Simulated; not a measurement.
# Sr6PdMn3N, a composed functional: a self-consistent calculation at fixed positions

Program: an electronic-structure code (development build), plane waves with its own PAW datasets. The cell is a stack of two films. It was generated, and needn't be a real material.

## Input

Lengths are in Å, energies in eV and positions fractional. Keys for the starting density, mixing and convergence are left out.

```yaml
crystal:
  lattice:
    - [4.093668, 0.018776, -0.000384]
    - [-1.043243, 3.850164, -0.000357]
    - [-0.00239, -0.003055, 25.826615]
  atoms:
    - { symbol: Sr, position: [0.179819, 0.733039, 0.204841] }
    - { symbol: Sr, position: [0.181126, 0.687451, 0.480501] }
    - { symbol: Sr, position: [0.196405, 0.716105, 0.755291] }
    - { symbol: Sr, position: [0.511945, 0.371385, 0.068193] }
    - { symbol: Sr, position: [0.510584, 0.393021, 0.342839] }
    - { symbol: Sr, position: [0.518254, 0.390244, 0.615629] }
    - { symbol: Pd, position: [0.877321, 0.667187, 0.953988] }
    - { symbol: Mn, position: [0.88441, 0.150758, 0.878434] }
    - { symbol: Mn, position: [0.383069, 0.641903, 0.877158] }
    - { symbol: Mn, position: [0.388422, 0.167743, 0.956572] }
    - { symbol: "N", position: [0.380163, 0.16797, 0.875724] }
kpoints:
  mp_grid: { grid: [5, 5, 1], shift: [0.5, 0.5, 0.0] }
magnetization:
  spin_polarized: false
scf:
  occupations: { method: fermi_dirac }
  lower_state_search: "off"
hamiltonian:
  pseudopotentials: { kind: paw }
  xc: { exchange: r2scan, correlation: pbe }
basis:
  ecutwfc: 500
```

## Result

- Free energy: -40402.0569 eV per cell, -3672.9143 eV per atom (its zero depends on the PAW datasets)
- Energy extrapolated to zero smearing: -40401.7964 eV per cell
- Valence electrons: 128
- k-points at the start of the run: 13
- Spin: not polarised

Electrons near each atom are the smooth valence density's integral over a sphere (radii in Å: Sr 1.40, Pd 1.40, Mn 1.40, N 1.02). The spheres may overlap, only waves up to 11 Å⁻¹ are summed, and the values aren't ionic charges.

| Atom | Electrons |
|---|---|
| Sr 1 | 7.94 |
| Sr 2 | 7.94 |
| Sr 3 | 7.94 |
| Sr 4 | 7.97 |
| Sr 5 | 7.94 |
| Sr 6 | 7.94 |
| Pd 7 | 17.26 |
| Mn 8 | 14.57 |
| Mn 9 | 14.76 |
| Mn 10 | 14.37 |
| N 11 | 4.90 |

Long-wave Fourier components of the smooth valence density, as its integral over the cell times exp(-iG·r), in electrons:

| h k l | d, Å | Re | Im |
|---|---|---|---|
| 0 0 1 | 25.827 | 46.0 | 26.8 |
| 0 0 2 | 12.913 | 23.7 | 41.5 |
| 0 0 3 | 8.609 | -1.17 | 39.1 |
| 0 0 4 | 6.457 | -15.1 | 23.5 |
| 0 0 5 | 5.165 | -15.2 | 7.71 |
| 0 0 6 | 4.304 | -7.92 | -2.55 |
| 1 0 0 | 3.956 | -12.5 | -15.3 |
| 1 0 -1 | 3.911 | -1.94 | 2.13 |
| 1 0 1 | 3.910 | 0.53 | 4.22 |
| 0 1 0 | 3.855 | -16.4 | 3.05 |
| 0 1 -1 | 3.813 | 3.92 | -6.36 |
| 0 1 1 | 3.812 | 4.17 | -1.16 |
| 1 0 -2 | 3.783 | -4.20 | 4.46 |
| 1 0 2 | 3.782 | -2.20 | 8.49 |

This state isn't known to be the ground state.
